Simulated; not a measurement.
# Y2Br6, LDA with spin-orbit coupling: a self-consistent calculation at fixed positions

Program: an electronic-structure code (development build), plane waves with its own PAW datasets. The cell is a known structure type with other elements put in, at an estimated volume. It was generated, and needn't be a real material.

## Input

Lengths are in Å, energies in eV and positions fractional. Keys for the starting density, mixing and convergence are left out.

```yaml
crystal:
  lattice:
    - [7.663934, 0.0, 0.0]
    - [-3.831967, 6.637167, 0.0]
    - [0.0, 0.0, 4.272776]
  atoms:
    - { symbol: "Y", position: [0.3333, 0.6667, 0.25] }
    - { symbol: "Y", position: [0.6666, 0.3333, 0.75] }
    - { symbol: Br, position: [0.39, 0.3027, 0.25] }
    - { symbol: Br, position: [0.0873, 0.39, 0.75] }
    - { symbol: Br, position: [0.6973, 0.0873, 0.25] }
    - { symbol: Br, position: [0.61, 0.6973, 0.75] }
    - { symbol: Br, position: [0.9127, 0.61, 0.25] }
    - { symbol: Br, position: [0.3027, 0.9127, 0.75] }
kpoints:
  mp_grid: { grid: [3, 3, 4], shift: [0.0, 0.0, 0.0] }
magnetization:
  noncollinear: true
  spin_orbit: true
scf:
  occupations: { method: fermi_dirac }
hamiltonian:
  pseudopotentials: { kind: paw_fr }
  xc: lda
basis:
  ecutwfc: 420
```

## Result

- Free energy: -23672.7187 eV per cell, -2959.0898 eV per atom (its zero depends on the PAW datasets)
- Energy extrapolated to zero smearing: -23672.7187 eV per cell
- Valence electrons: 64
- k-points at the start of the run: 15
- Spin: spinor wavefunctions, with every site's spin moment under 0.01 μB

Electrons near each atom are the smooth valence density's integral over a sphere (radii in Å: Y 1.40, Br 1.40). The spheres may overlap, only waves up to 11 Å⁻¹ are summed, and the values aren't ionic charges.

| Atom | Electrons |
|---|---|
| Y 1 | 8.74 |
| Y 2 | 8.74 |
| Br 3 | 6.12 |
| Br 4 | 6.12 |
| Br 5 | 6.12 |
| Br 6 | 6.12 |
| Br 7 | 6.12 |
| Br 8 | 6.12 |

Long-wave Fourier components of the smooth valence density, as the integral over the cell of the density times exp(-iG·r), in electrons:

| h k l | d, Å | Re | Im |
|---|---|---|---|
| 0 1 0 | 6.637 | -11.8 | 0.00 |
| 1 0 0 | 6.637 | -11.8 | 0.00 |
| 1 -1 0 | 6.637 | -11.8 | 0.00 |
| 1 1 0 | 3.832 | 4.01 | 0.00 |
| 1 -2 0 | 3.832 | 4.01 | 0.00 |
| 2 -1 0 | 3.832 | 4.01 | 0.01 |
| 0 1 1 | 3.593 | 4.39 | 0.00 |
| 0 1 -1 | 3.593 | -4.39 | 0.00 |
| 1 0 1 | 3.593 | -4.39 | 0.00 |
| 1 0 -1 | 3.593 | 4.39 | 0.00 |
| 1 -1 1 | 3.593 | 4.38 | 0.00 |
| 1 -1 -1 | 3.593 | -4.38 | 0.00 |
| 0 2 0 | 3.319 | -6.60 | 0.00 |
| 2 0 0 | 3.319 | -6.59 | 0.00 |

This state isn't known to be the ground state.
